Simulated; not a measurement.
# Hg4Sr4Ca4, a composed functional: a self-consistent calculation at fixed positions

Program: an electronic-structure code (development build), plane waves with its own PAW datasets. The cell is a known structure type with other elements put in, at an estimated volume, with no exact symmetry. It was generated, and needn't be a real material.

## Input

Lengths are in Å, energies in eV and positions fractional. Keys for the starting density, mixing and convergence are left out.

```yaml
crystal:
  lattice:
    - [8.21571971, -0.00496981, 0.00070083]
    - [-0.00303127, 4.99103723, -0.02555986]
    - [0.00080281, -0.04797748, 9.34895152]
  atoms:
    - { symbol: Hg, position: [0.261616, 0.272746, 0.389023] }
    - { symbol: Hg, position: [0.229417, 0.762238, 0.872922] }
    - { symbol: Hg, position: [0.781228, 0.230775, 0.103267] }
    - { symbol: Hg, position: [0.737991, 0.751862, 0.593997] }
    - { symbol: Sr, position: [0.031066, 0.226857, 0.678138] }
    - { symbol: Sr, position: [0.463522, 0.747259, 0.171581] }
    - { symbol: Sr, position: [0.545528, 0.295268, 0.818805] }
    - { symbol: Sr, position: [0.959946, 0.745514, 0.326793] }
    - { symbol: Ca, position: [0.15238, 0.252131, 0.047614] }
    - { symbol: Ca, position: [0.336891, 0.74038, 0.567924] }
    - { symbol: Ca, position: [0.643459, 0.244209, 0.4181] }
    - { symbol: Ca, position: [0.838756, 0.75906, 0.912854] }
kpoints:
  mp_grid: { grid: [3, 4, 2], shift: [0.5, 0.0, 0.0] }
magnetization:
  spin_polarized: false
scf:
  occupations: { method: fermi_dirac, width: 0.1321 }
  lower_state_search: "off"
hamiltonian:
  pseudopotentials: { kind: paw }
  xc: { exchange: r2scan, correlation: pbesol }
basis:
  ecutwfc: 500
```

## Result

- Free energy: -76919.5834 eV per cell, -6409.9653 eV per atom (its zero depends on the PAW datasets)
- Energy extrapolated to zero smearing: -76919.2747 eV per cell
- Valence electrons: 160
- k-points at the start of the run: 14
- Spin: not polarised

Electrons near each atom are the smooth valence density's integral over a sphere (radii in Å: Hg 1.40, Sr 1.40, Ca 1.40). The spheres may overlap, only waves up to 11 Å⁻¹ are summed, and the values aren't ionic charges.

| Atom | Electrons |
|---|---|
| Hg 1 | 18.68 |
| Hg 2 | 18.70 |
| Hg 3 | 18.68 |
| Hg 4 | 18.70 |
| Sr 5 | 8.02 |
| Sr 6 | 7.99 |
| Sr 7 | 8.01 |
| Sr 8 | 8.01 |
| Ca 9 | 8.43 |
| Ca 10 | 8.45 |
| Ca 11 | 8.43 |
| Ca 12 | 8.44 |

Long-wave Fourier components of the smooth valence density, as its integral over the cell times exp(-iG·r), in electrons:

| h k l | d, Å | Re | Im |
|---|---|---|---|
| 0 0 1 | 9.349 | -1.77 | 2.25 |
| 1 0 0 | 8.216 | 3.14 | 0.41 |
| 1 0 1 | 6.172 | 11.5 | 2.01 |
| 1 0 -1 | 6.171 | 7.62 | -0.77 |
| 0 1 0 | 4.991 | 0.00 | 0.56 |
| 0 0 2 | 4.674 | 15.0 | 4.55 |
| 0 1 -1 | 4.422 | 32.6 | -4.13 |
| 0 1 1 | 4.384 | -26.0 | -2.77 |
| 1 -1 0 | 4.268 | 3.63 | 4.46 |
| 1 1 0 | 4.263 | 3.28 | 2.33 |
| 2 0 0 | 4.108 | -48.0 | 1.06 |
| 1 0 2 | 4.063 | 37.5 | 3.81 |
| 1 0 -2 | 4.062 | -36.4 | 4.32 |
| 1 -1 1 | 3.895 | -23.1 | 1.51 |

This state isn't known to be the ground state.
